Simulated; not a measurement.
# K2ScF6Na, BLYP: a self-consistent calculation at fixed positions

Program: an electronic-structure code (development build), plane waves with its own PAW datasets. The cell is a slab in vacuum. It was generated, and needn't be a real material.

## Input

Lengths are in Å, energies in eV and positions fractional. Keys for the starting density, mixing and convergence are left out.

```yaml
crystal:
  lattice:
    - [5.823808, 0.0, 0.0]
    - [2.923742, -5.042399, 0.0]
    - [0.0, 0.0, 20.68446993]
  atoms:
    - { symbol: K, position: [0.292667, 0.297035, 0.41870333] }
    - { symbol: K, position: [0.960184, 0.961123, 0.52946879] }
    - { symbol: Sc, position: [0.282951, 0.298414, 0.58906368] }
    - { symbol: F, position: [0.27476, 0.805649, 0.4113693] }
    - { symbol: F, position: [0.809833, 0.267374, 0.41305959] }
    - { symbol: F, position: [0.986739, 0.434572, 0.53651036] }
    - { symbol: F, position: [0.444484, 0.987194, 0.53794134] }
    - { symbol: F, position: [0.450925, 0.446923, 0.53510651] }
    - { symbol: F, position: [0.802349, 0.799601, 0.41093632] }
    - { symbol: Na, position: [0.629721, 0.62354, 0.47483864] }
kpoints:
  mp_grid: { grid: [4, 4, 1], shift: [0.5, 0.5, 0.0] }
magnetization:
  spin_polarized: false
scf:
  occupations: { method: methfessel_paxton, width: 0.1106 }
  lower_state_search: "off"
hamiltonian:
  pseudopotentials: { kind: paw }
  xc: blyp
efield:
  axis: 3
  dipole_correction: true
basis:
  ecutwfc: 420
```

## Result

- Free energy: -11590.1577 eV per cell, -1159.0158 eV per atom (its zero depends on the PAW datasets)
- Energy extrapolated to zero smearing: -11590.1511 eV per cell
- Valence electrons: 80
- k-points at the start of the run: 8
- Spin: not polarised

Electrons near each atom are the smooth valence density's integral over a sphere (radii in Å: K 1.40, Sc 1.40, F 0.96, Na 1.40). The spheres may overlap, only waves up to 11 Å⁻¹ are summed, and the values aren't ionic charges.

| Atom | Electrons |
|---|---|
| K 1 | 7.80 |
| K 2 | 7.81 |
| Sc 3 | 10.22 |
| F 4 | 6.55 |
| F 5 | 6.55 |
| F 6 | 6.73 |
| F 7 | 6.71 |
| F 8 | 6.70 |
| F 9 | 6.55 |
| Na 10 | 8.62 |

Long-wave Fourier components of the smooth valence density, as its integral over the cell times exp(-iG·r), in electrons:

| h k l | d, Å | Re | Im |
|---|---|---|---|
| 0 0 1 | 20.684 | -72.5 | -4.88 |
| 0 0 2 | 10.342 | 52.5 | 7.44 |
| 0 0 3 | 6.895 | -26.9 | -5.87 |
| 0 0 4 | 5.171 | 3.12 | -0.19 |
| 1 1 0 | 5.048 | -7.36 | -0.93 |
| 0 1 0 | 5.042 | -5.45 | -5.80 |
| 1 0 0 | 5.038 | -4.53 | -5.31 |
| 1 1 1 | 4.904 | 3.38 | -3.13 |
| 1 1 -1 | 4.904 | 9.15 | 6.39 |
| 0 1 1 | 4.899 | 11.0 | 3.24 |
| 0 1 -1 | 4.899 | -0.46 | 5.94 |
| 1 0 1 | 4.895 | 10.0 | 2.84 |
| 1 0 -1 | 4.895 | -1.15 | 5.17 |
| 1 1 2 | 4.537 | 1.66 | 4.47 |

This state isn't known to be the ground state.
